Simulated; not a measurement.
# Sr4Bi2, a composed functional: a self-consistent calculation at fixed positions

Program: an electronic-structure code (development build), plane waves with its own PAW datasets. The cell is a crystal's, with a point defect. It was generated, and needn't be a real material.

## Input

Lengths are in Å, energies in eV and positions fractional. Keys for the starting density, mixing and convergence are left out.

```yaml
crystal:
  lattice:
    - [-0.027246, 4.984512, -0.004775]
    - [4.954687, -0.027246, 0.041422]
    - [2.390633, 2.487058, -8.680737]
  atoms:
    - { symbol: Sr, position: [0.486603, 0.990653, 0.003819] }
    - { symbol: Sr, position: [0.995051, 0.527793, 0.987508] }
    - { symbol: Sr, position: [0.318663, 0.294318, 0.344021] }
    - { symbol: Bi, position: [0.658552, 0.671435, 0.643862] }
    - { symbol: Bi, position: [0.139619, 0.143003, 0.731171] }
    - { symbol: Sr, position: [0.859161, 0.854863, 0.276148] }
kpoints:
  mp_grid: { grid: [4, 4, 2], shift: [0.5, 0.0, 0.5] }
magnetization:
  spin_polarized: false
scf:
  occupations: { method: fermi_dirac }
  lower_state_search: "off"
hamiltonian:
  pseudopotentials: { kind: paw }
  xc:
    exchange: { pbe: { weight: 1.0, kappa: 0.515, mu: 0.1264 } }
    correlation: lda
basis:
  ecutwfc: 420
```

## Result

- Free energy: -38755.1629 eV per cell, -6459.1938 eV per atom (its zero depends on the PAW datasets)
- Energy extrapolated to zero smearing: -38755.0789 eV per cell
- Valence electrons: 70
- k-points at the start of the run: 16
- Spin: not polarised

Electrons near each atom are the smooth valence density's integral over a sphere (radii in Å: Sr 1.40, Bi 1.40). The spheres may overlap, only waves up to 11 Å⁻¹ are summed, and the values aren't ionic charges.

| Atom | Electrons |
|---|---|
| Sr 1 | 8.15 |
| Sr 2 | 8.15 |
| Sr 3 | 8.08 |
| Bi 4 | 12.82 |
| Bi 5 | 12.92 |
| Sr 6 | 8.19 |

Long-wave Fourier components of the smooth valence density, as its integral over the cell times exp(-iG·r), in electrons:

| h k l | d, Å | Re | Im |
|---|---|---|---|
| 0 0 1 | 8.698 | 1.19 | 8.84 |
| 1 0 1 | 4.794 | 5.09 | -1.46 |
| 1 0 0 | 4.789 | 2.59 | -0.52 |
| 0 1 0 | 4.786 | 4.11 | 1.51 |
| 0 1 1 | 4.744 | 3.71 | -1.20 |
| 0 0 2 | 4.349 | -8.89 | -4.34 |
| 0 1 -1 | 3.798 | 1.86 | -0.49 |
| 1 0 2 | 3.783 | 2.14 | 6.74 |
| 1 0 -1 | 3.776 | 2.25 | -3.44 |
| 0 1 2 | 3.736 | 2.58 | 6.14 |
| 1 -1 0 | 3.533 | 18.5 | -1.24 |
| 1 1 1 | 3.495 | 18.1 | 2.16 |
| 1 -1 1 | 3.288 | -21.4 | 4.88 |
| 1 -1 -1 | 3.258 | -18.5 | -7.15 |

This state isn't known to be the ground state.
